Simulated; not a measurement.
# GaHGeSr, PBE: a self-consistent calculation at fixed positions

Program: an electronic-structure code (development build), plane waves with its own PAW datasets. The cell is a known structure type with other elements put in, then strained and with its atoms displaced. It was generated, and needn't be a real material.

## Input

Lengths are in Å, energies in eV and positions fractional. Keys for the starting density, mixing and convergence are left out.

```yaml
crystal:
  lattice:
    - [2.311025, 3.664407, -0.1231]
    - [-2.173179, 3.584822, -0.002414]
    - [-0.139544, -0.083789, 5.160131]
  atoms:
    - { symbol: Ga, position: [0.617548, 0.657278, 0.550119] }
    - { symbol: H, position: [0.659315, 0.717005, 0.96421] }
    - { symbol: Ge, position: [0.328012, 0.368257, 0.431047] }
    - { symbol: Sr, position: [0.944747, 0.014078, 0.983735] }
kpoints:
  mp_grid: { grid: [5, 5, 4], shift: [0.5, 0.5, 0.0] }
magnetization:
  spin_polarized: false
scf:
  occupations: { method: methfessel_paxton, width: 0.0166 }
  lower_state_search: "off"
hamiltonian:
  pseudopotentials: { kind: paw }
  xc: pbe
basis:
  ecutwfc: 420
```

## Result

- Free energy: -11638.9726 eV per cell, -2909.7431 eV per atom (its zero depends on the PAW datasets)
- Energy extrapolated to zero smearing: -11638.9726 eV per cell
- Valence electrons: 38
- k-points at the start of the run: 51
- Spin: not polarised

Electrons near each atom are the smooth valence density's integral over a sphere (radii in Å: Ga 1.40, H 0.66, Ge 1.40, Sr 1.40). The spheres may overlap, only waves up to 11 Å⁻¹ are summed, and the values aren't ionic charges.

| Atom | Electrons |
|---|---|
| Ga 1 | 12.13 |
| H 2 | 0.64 |
| Ge 3 | 13.06 |
| Sr 4 | 8.04 |

Long-wave Fourier components of the smooth valence density, as its integral over the cell times exp(-iG·r), in electrons:

| h k l | d, Å | Re | Im |
|---|---|---|---|
| 0 0 1 | 5.152 | -13.6 | -0.68 |
| 1 0 0 | 3.870 | -7.65 | -0.10 |
| 0 1 0 | 3.749 | -7.36 | 0.73 |
| 1 1 0 | 3.621 | -0.32 | 1.17 |
| 1 0 -1 | 3.192 | 21.1 | 4.15 |
| 0 1 1 | 3.072 | 9.84 | 1.29 |
| 1 1 -1 | 3.009 | 1.53 | -0.40 |
| 1 0 1 | 3.005 | 8.63 | 4.34 |
| 0 1 -1 | 2.992 | 20.5 | -2.06 |
| 1 1 1 | 2.919 | 14.4 | 2.07 |
| 0 0 2 | 2.576 | 16.7 | 2.81 |
| 1 -1 0 | 2.239 | 18.2 | 5.30 |
| 1 0 -2 | 2.210 | -12.2 | 0.16 |
| 2 1 0 | 2.157 | 16.1 | 4.83 |

This state isn't known to be the ground state.
